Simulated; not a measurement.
# KIn3Sn2S8, r2SCAN: a self-consistent calculation at fixed positions

Program: an electronic-structure code (development build), plane waves with its own PAW datasets. The cell is a known structure type with other elements put in, then strained and with its atoms displaced. It was generated, and needn't be a real material.

## Input

Lengths are in Å, energies in eV and positions fractional. Keys for the starting density, mixing and convergence are left out.

```yaml
crystal:
  lattice:
    - [3.970239, 6.891391, 0.060281]
    - [-3.786488, 6.785303, -0.201512]
    - [0.210823, -0.065664, 6.264328]
  atoms:
    - { symbol: K, position: [0.999083, 0.00488, 0.49357] }
    - { symbol: In, position: [0.492061, 0.518568, 0.009283] }
    - { symbol: In, position: [0.026909, 0.475578, 0.93691] }
    - { symbol: In, position: [0.444995, 0.003504, 0.995933] }
    - { symbol: Sn, position: [0.680062, 0.672655, 0.600922] }
    - { symbol: Sn, position: [0.313288, 0.343206, 0.394534] }
    - { symbol: S, position: [0.651096, 0.66472, 0.232501] }
    - { symbol: S, position: [0.337051, 0.302021, 0.804042] }
    - { symbol: S, position: [0.819714, 0.345356, 0.733995] }
    - { symbol: S, position: [0.811969, 0.804887, 0.732239] }
    - { symbol: S, position: [0.313468, 0.797408, 0.772957] }
    - { symbol: S, position: [0.153774, 0.667873, 0.245192] }
    - { symbol: S, position: [0.640876, 0.201868, 0.217159] }
    - { symbol: S, position: [0.143464, 0.182335, 0.240591] }
kpoints:
  mp_grid: { grid: [3, 3, 3], shift: [0.0, 0.0, 0.0] }
magnetization:
  spin_polarized: false
scf:
  occupations: { method: cold, width: 0.2003 }
  lower_state_search: "off"
hamiltonian:
  pseudopotentials: { kind: paw }
  xc: r2scan
total_charge: 1
basis:
  ecutwfc: 500
```

## Result

- Free energy: -37713.7629 eV per cell, -2693.8402 eV per atom (its zero depends on the PAW datasets)
- Energy extrapolated to zero smearing: -37713.7493 eV per cell
- Valence electrons: 123
- k-points at the start of the run: 14
- Spin: not polarised

Electrons near each atom are the smooth valence density's integral over a sphere (radii in Å: K 1.40, In 1.40, Sn 1.40, S 1.32). The spheres may overlap, only waves up to 11 Å⁻¹ are summed, and the values aren't ionic charges.

| Atom | Electrons |
|---|---|
| K 1 | 8.01 |
| In 2 | 11.40 |
| In 3 | 11.43 |
| In 4 | 11.41 |
| Sn 5 | 12.80 |
| Sn 6 | 12.28 |
| S 7 | 5.41 |
| S 8 | 5.54 |
| S 9 | 5.36 |
| S 10 | 5.75 |
| S 11 | 5.26 |
| S 12 | 5.33 |
| S 13 | 5.27 |
| S 14 | 5.35 |

Long-wave Fourier components of the smooth valence density, as its integral over the cell times exp(-iG·r), in electrons:

| h k l | d, Å | Re | Im |
|---|---|---|---|
| 1 1 0 | 6.835 | -16.8 | -4.66 |
| 1 0 0 | 6.819 | -13.6 | -6.30 |
| 0 1 0 | 6.656 | -18.4 | -0.36 |
| 0 0 1 | 6.253 | 9.12 | 2.88 |
| 1 0 1 | 4.724 | -24.0 | -3.93 |
| 0 1 -1 | 4.723 | 4.50 | 0.04 |
| 1 1 -1 | 4.665 | -16.5 | 3.23 |
| 1 1 1 | 4.563 | 4.89 | -8.53 |
| 1 0 -1 | 4.501 | -0.34 | -10.6 |
| 0 1 1 | 4.408 | -18.3 | -4.41 |
| 2 1 0 | 3.976 | 15.1 | 5.04 |
| 1 2 0 | 3.880 | 16.2 | -0.42 |
| 1 -1 0 | 3.871 | 17.4 | 1.00 |
| 2 2 0 | 3.418 | 14.3 | 1.79 |

This state isn't known to be the ground state.
